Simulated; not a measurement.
# Yb4Sb4Pt4, r2SCAN: a self-consistent calculation at fixed positions

Program: an electronic-structure code (development build), plane waves with its own PAW datasets. The cell is a known structure type with other elements put in, at an estimated volume. It was generated, and needn't be a real material.

## Input

Lengths are in Å, energies in eV and positions fractional. Keys for the starting density, mixing and convergence are left out.

```yaml
crystal:
  lattice:
    - [7.519795, 0.0, 0.0]
    - [0.0, 4.501503, 0.0]
    - [0.0, 0.0, 8.212229]
  atoms:
    - { symbol: Yb, position: [0.0177, 0.25, 0.6959] }
    - { symbol: Yb, position: [0.4823, 0.75, 0.1959] }
    - { symbol: Yb, position: [0.5177, 0.25, 0.8041] }
    - { symbol: Yb, position: [0.9823, 0.75, 0.3041] }
    - { symbol: Sb, position: [0.2595, 0.25, 0.3905] }
    - { symbol: Sb, position: [0.2405, 0.75, 0.8905] }
    - { symbol: Sb, position: [0.7595, 0.25, 0.1095] }
    - { symbol: Sb, position: [0.7405, 0.75, 0.6095] }
    - { symbol: Pt, position: [0.1454, 0.25, 0.0647] }
    - { symbol: Pt, position: [0.3546, 0.75, 0.5647] }
    - { symbol: Pt, position: [0.6454, 0.25, 0.4353] }
    - { symbol: Pt, position: [0.8546, 0.75, 0.9353] }
kpoints:
  mp_grid: { grid: [3, 4, 3], shift: [0.5, 0.0, 0.0] }
magnetization:
  spin_polarized: false
scf:
  occupations: { method: fermi_dirac }
  lower_state_search: standard
hamiltonian:
  pseudopotentials: { kind: paw }
  xc: r2scan
basis:
  ecutwfc: 500
```

## Result

- Free energy: -131379.2962 eV per cell, -10948.2747 eV per atom (its zero depends on the PAW datasets)
- Energy extrapolated to zero smearing: -131379.0204 eV per cell
- Valence electrons: 228
- k-points at the start of the run: 12
- Spin: not polarised

Electrons near each atom are the smooth valence density's integral over a sphere (radii in Å: Yb 1.40, Sb 1.40, Pt 1.40). The spheres may overlap, only waves up to 11 Å⁻¹ are summed, and the values aren't ionic charges.

| Atom | Electrons |
|---|---|
| Yb 1 | 22.00 |
| Yb 2 | 22.00 |
| Yb 3 | 22.00 |
| Yb 4 | 22.00 |
| Sb 5 | 13.24 |
| Sb 6 | 13.24 |
| Sb 7 | 13.24 |
| Sb 8 | 13.24 |
| Pt 9 | 16.95 |
| Pt 10 | 16.95 |
| Pt 11 | 16.95 |
| Pt 12 | 16.95 |

Long-wave Fourier components of the smooth valence density, as the integral over the cell of the density times exp(-iG·r), in electrons:

| h k l | d, Å | Re | Im |
|---|---|---|---|
| 1 0 1 | 5.546 | 9.17 | 0.00 |
| 1 0 -1 | 5.546 | 9.17 | 0.00 |
| 0 0 2 | 4.106 | -13.2 | 0.00 |
| 0 1 1 | 3.947 | 22.3 | 0.00 |
| 0 1 -1 | 3.947 | -22.3 | 0.00 |
| 2 0 0 | 3.760 | 17.1 | 0.00 |
| 1 0 2 | 3.604 | 5.73 | 0.00 |
| 1 0 -2 | 3.604 | -5.73 | 0.00 |
| 1 1 1 | 3.495 | -2.64 | 0.00 |
| 1 1 -1 | 3.495 | -2.64 | 0.00 |
| 1 -1 1 | 3.495 | 2.64 | 0.00 |
| 1 -1 -1 | 3.495 | 2.64 | 0.00 |
| 2 0 1 | 3.419 | -0.97 | 0.00 |
| 2 0 -1 | 3.419 | 0.97 | 0.00 |

This state isn't known to be the ground state.
